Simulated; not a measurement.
# Au8Cu4Nd4, PBE: a self-consistent calculation at fixed positions

Program: an electronic-structure code (development build), plane waves with its own PAW datasets. The cell is disordered. It was generated, and needn't be a real material.

## Input

Lengths are in Å, energies in eV and positions fractional. Keys for the starting density, mixing and convergence are left out.

```yaml
crystal:
  lattice:
    - [8.664756, -0.879924, -0.09801]
    - [-0.506774, 6.882349, -0.739324]
    - [0.28248, -1.001966, 5.773076]
  atoms:
    - { symbol: Au, position: [0.62141, 0.592622, 0.568136] }
    - { symbol: Au, position: [0.844554, 0.85238, 0.474268] }
    - { symbol: Au, position: [0.13906, 0.747305, 0.271295] }
    - { symbol: Au, position: [0.872219, 0.028296, 0.144947] }
    - { symbol: Au, position: [0.49934, 0.365986, 0.174804] }
    - { symbol: Au, position: [0.216055, 0.304895, 0.321872] }
    - { symbol: Au, position: [0.424679, 0.722807, 0.333866] }
    - { symbol: Au, position: [0.646276, 0.213097, 0.432947] }
    - { symbol: Cu, position: [0.083989, 0.186272, 0.907476] }
    - { symbol: Cu, position: [0.972449, 0.294022, 0.582353] }
    - { symbol: Cu, position: [0.309861, 0.988346, 0.056926] }
    - { symbol: Cu, position: [0.365512, 0.088268, 0.561926] }
    - { symbol: Nd, position: [0.617612, 0.023639, 0.830852] }
    - { symbol: Nd, position: [0.334681, 0.504413, 0.837235] }
    - { symbol: Nd, position: [0.035994, 0.735527, 0.794523] }
    - { symbol: Nd, position: [0.849639, 0.446775, 0.140923] }
kpoints:
  mp_grid: { grid: [2, 3, 3], shift: [0.0, 0.5, 0.0] }
magnetization:
  spin_polarized: false
scf:
  occupations: { method: fermi_dirac, width: 0.149 }
  lower_state_search: "off"
hamiltonian:
  pseudopotentials: { kind: paw }
  xc: pbe
basis:
  ecutwfc: 420
```

## Result

- Free energy: -161015.5466 eV per cell, -10063.4717 eV per atom (its zero depends on the PAW datasets)
- Energy extrapolated to zero smearing: -161013.3897 eV per cell
- Valence electrons: 284
- k-points at the start of the run: 10
- Spin: not polarised

Electrons near each atom are the smooth valence density's integral over a sphere (radii in Å: Au 1.40, Cu 1.40, Nd 1.40). The spheres may overlap, only waves up to 11 Å⁻¹ are summed, and the values aren't ionic charges.

| Atom | Electrons |
|---|---|
| Au 1 | 18.13 |
| Au 2 | 18.02 |
| Au 3 | 17.97 |
| Au 4 | 18.04 |
| Au 5 | 18.20 |
| Au 6 | 17.96 |
| Au 7 | 18.00 |
| Au 8 | 18.04 |
| Cu 9 | 18.53 |
| Cu 10 | 18.43 |
| Cu 11 | 18.49 |
| Cu 12 | 18.41 |
| Nd 13 | 11.59 |
| Nd 14 | 11.55 |
| Nd 15 | 11.58 |
| Nd 16 | 11.61 |

Long-wave Fourier components of the smooth valence density, as its integral over the cell times exp(-iG·r), in electrons:

| h k l | d, Å | Re | Im |
|---|---|---|---|
| 1 0 0 | 8.580 | -0.89 | -17.0 |
| 0 1 0 | 6.578 | 19.3 | -26.9 |
| 1 -1 0 | 5.688 | 13.7 | -1.04 |
| 0 0 1 | 5.635 | -25.7 | -35.7 |
| 0 1 -1 | 5.008 | 8.63 | -9.76 |
| 1 1 0 | 4.852 | 9.14 | -5.94 |
| 1 0 1 | 4.725 | 8.59 | -14.1 |
| 1 0 -1 | 4.696 | 24.1 | -34.9 |
| 1 -1 1 | 4.593 | -12.3 | 1.12 |
| 2 0 0 | 4.290 | 9.57 | 13.3 |
| 1 1 -1 | 4.099 | -2.14 | 26.6 |
| 2 -1 0 | 3.896 | -7.66 | 31.2 |
| 0 1 1 | 3.798 | 18.5 | -2.03 |
| 1 -1 -1 | 3.594 | 8.82 | -5.28 |

This state isn't known to be the ground state.
